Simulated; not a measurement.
# Pt6Mo3, a composed functional +U: a self-consistent calculation at fixed positions

Program: an electronic-structure code (development build), plane waves with its own PAW datasets. The cell is a slab in vacuum. It was generated, and needn't be a real material.

## Input

Lengths are in Å, energies in eV and positions fractional. Keys for the starting density, mixing and convergence are left out.

```yaml
crystal:
  lattice:
    - [4.027638, 0.0, 0.0]
    - [-1.787648, 6.029616, 0.0]
    - [0.0, 0.0, 21.12649299]
  atoms:
    - { symbol: Pt, position: [0.278734, 0.519195, 0.40340207] }
    - { symbol: Pt, position: [0.099003, 0.216987, 0.5035826] }
    - { symbol: Pt, position: [0.930901, 0.863156, 0.59766157] }
    - { symbol: Pt, position: [0.587465, 0.163707, 0.40233843] }
    - { symbol: Pt, position: [0.431253, 0.840647, 0.48813239] }
    - { symbol: Pt, position: [0.245085, 0.517524, 0.59506824] }
    - { symbol: Mo, position: [0.913182, 0.852793, 0.40607265] }
    - { symbol: Mo, position: [0.753951, 0.498193, 0.49892711] }
    - { symbol: Mo, position: [0.606186, 0.202323, 0.59415463] }
kpoints:
  mp_grid: { grid: [5, 3, 1], shift: [0.5, 0.0, 0.0] }
magnetization:
  spin_polarized: false
scf:
  occupations: { method: fermi_dirac, width: 0.0458 }
  lower_state_search: "off"
hamiltonian:
  pseudopotentials: { kind: paw }
  xc: { exchange: r2scan, correlation: pbe }
  hubbard:
    projectors: all-electron-ortho-atomic
    sites: [{ species: Mo, l: d, u_eff: 0.87 }]
efield:
  axis: 3
  dipole_correction: true
  amplitude: -0.091
basis:
  ecutwfc: 500
```

## Result

- Free energy: -90099.5996 eV per cell, -10011.0666 eV per atom (its zero depends on the PAW datasets)
- Energy extrapolated to zero smearing: -90099.5680 eV per cell
- Valence electrons: 150
- k-points at the start of the run: 8
- Spin: not polarised

Electrons near each atom are the smooth valence density's integral over a sphere (radii in Å: Pt 1.40, Mo 1.40). The spheres may overlap, only waves up to 11 Å⁻¹ are summed, and the values aren't ionic charges.

| Atom | Electrons |
|---|---|
| Pt 1 | 16.93 |
| Pt 2 | 17.12 |
| Pt 3 | 16.79 |
| Pt 4 | 16.92 |
| Pt 5 | 17.05 |
| Pt 6 | 16.92 |
| Mo 7 | 12.38 |
| Mo 8 | 12.55 |
| Mo 9 | 12.33 |

Eigenvalues of the Hubbard occupation matrices (for one spin):

- Mo 7 4d: 0.33 0.43 0.50 0.55 0.72
- Mo 8 4d: 0.39 0.46 0.48 0.60 0.64
- Mo 9 4d: 0.34 0.43 0.50 0.57 0.68

Long-wave Fourier components of the smooth valence density, as its integral over the cell times exp(-iG·r), in electrons:

| h k l | d, Å | Re | Im |
|---|---|---|---|
| 0 0 1 | 21.127 | -131 | -1.12 |
| 0 0 2 | 10.563 | 81.4 | 2.04 |
| 0 0 3 | 7.042 | -23.3 | -2.65 |
| 0 1 0 | 6.030 | -2.46 | -2.04 |
| 0 1 1 | 5.798 | 0.22 | 0.99 |
| 0 1 -1 | 5.798 | 3.90 | 3.19 |
| 0 0 4 | 5.282 | -21.0 | 3.00 |
| 0 1 2 | 5.237 | 1.16 | -0.18 |
| 0 1 -2 | 5.237 | -3.18 | -4.27 |
| 0 1 3 | 4.580 | -0.65 | -0.30 |
| 0 1 -3 | 4.580 | 0.06 | 5.09 |
| 0 0 5 | 4.225 | 38.1 | -3.22 |
| 0 1 4 | 3.973 | -1.66 | 0.42 |
| 0 1 -4 | 3.973 | 4.45 | -5.50 |

This state isn't known to be the ground state.
